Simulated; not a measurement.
# LaO3Ni, a composed functional: a self-consistent calculation at fixed positions

Program: an electronic-structure code (development build), plane waves with its own PAW datasets. The cell is a known structure type with other elements put in, at an estimated volume. It was generated, and needn't be a real material.

## Input

Lengths are in Å, energies in eV and positions fractional. Keys for the starting density, mixing and convergence are left out.

```yaml
crystal:
  lattice:
    - [3.829006, 0.0, 0.0]
    - [0.0, 3.829006, 0.0]
    - [0.0, 0.0, 3.829006]
  atoms:
    - { symbol: La, position: [0.0, 0.0, 0.0] }
    - { symbol: O, position: [0.5, 0.5, 0.0] }
    - { symbol: O, position: [0.0, 0.5, 0.5] }
    - { symbol: O, position: [0.5, 0.0, 0.5] }
    - { symbol: Ni, position: [0.5, 0.5, 0.5], spin: 2.0 }
kpoints:
  mp_grid: { grid: [5, 5, 5], shift: [0, 0, 0] }
magnetization:
  spin_polarized: true
scf:
  occupations: { method: fermi_dirac, width: 0.1166 }
hamiltonian:
  pseudopotentials: { kind: paw }
  xc: { exchange: pbesol, correlation: pbesol, exx: { coeff: 0.392 } }
basis:
  ecutwfc: 420
```

## Result

- Free energy: -13718.3024 eV per cell, -2743.6605 eV per atom (its zero depends on the PAW datasets)
- Energy extrapolated to zero smearing: -13718.3006 eV per cell
- Valence electrons: 47
- k-points at the start of the run: 10
- Spin: collinear, with every site's spin moment under 0.01 μB

Electrons near each atom are the smooth valence density's integral over a sphere (radii in Å: La 1.40, O 0.95, Ni 1.38). The spheres may overlap, only waves up to 11 Å⁻¹ are summed, and the values aren't ionic charges.

| Atom | Electrons |
|---|---|
| La 1 | 8.02 |
| O 2 | 5.73 |
| O 3 | 5.73 |
| O 4 | 5.73 |
| Ni 5 | 18.74 |

Long-wave Fourier components of the smooth valence density, as its integral over the cell times exp(-iG·r), in electrons:

| h k l | d, Å | Re | Im |
|---|---|---|---|
| 0 0 1 | 3.829 | -14.3 | 0.00 |
| 0 1 0 | 3.829 | -14.3 | 0.00 |
| 1 0 0 | 3.829 | -14.3 | 0.00 |
| 0 1 1 | 2.708 | 11.8 | 0.00 |
| 0 1 -1 | 2.708 | 11.8 | 0.00 |
| 1 0 1 | 2.708 | 11.8 | 0.00 |
| 1 0 -1 | 2.708 | 11.8 | 0.00 |
| 1 1 0 | 2.708 | 11.8 | 0.00 |
| 1 -1 0 | 2.708 | 11.8 | 0.00 |
| 1 1 1 | 2.211 | 1.06 | 0.00 |
| 1 1 -1 | 2.211 | 1.06 | 0.00 |
| 1 -1 1 | 2.211 | 1.06 | 0.00 |
| 1 -1 -1 | 2.211 | 1.06 | 0.00 |
| 0 0 2 | 1.915 | 19.7 | 0.00 |

A later search on this cell and these settings reached a state 207 meV per atom lower, so the state above isn't the ground state.
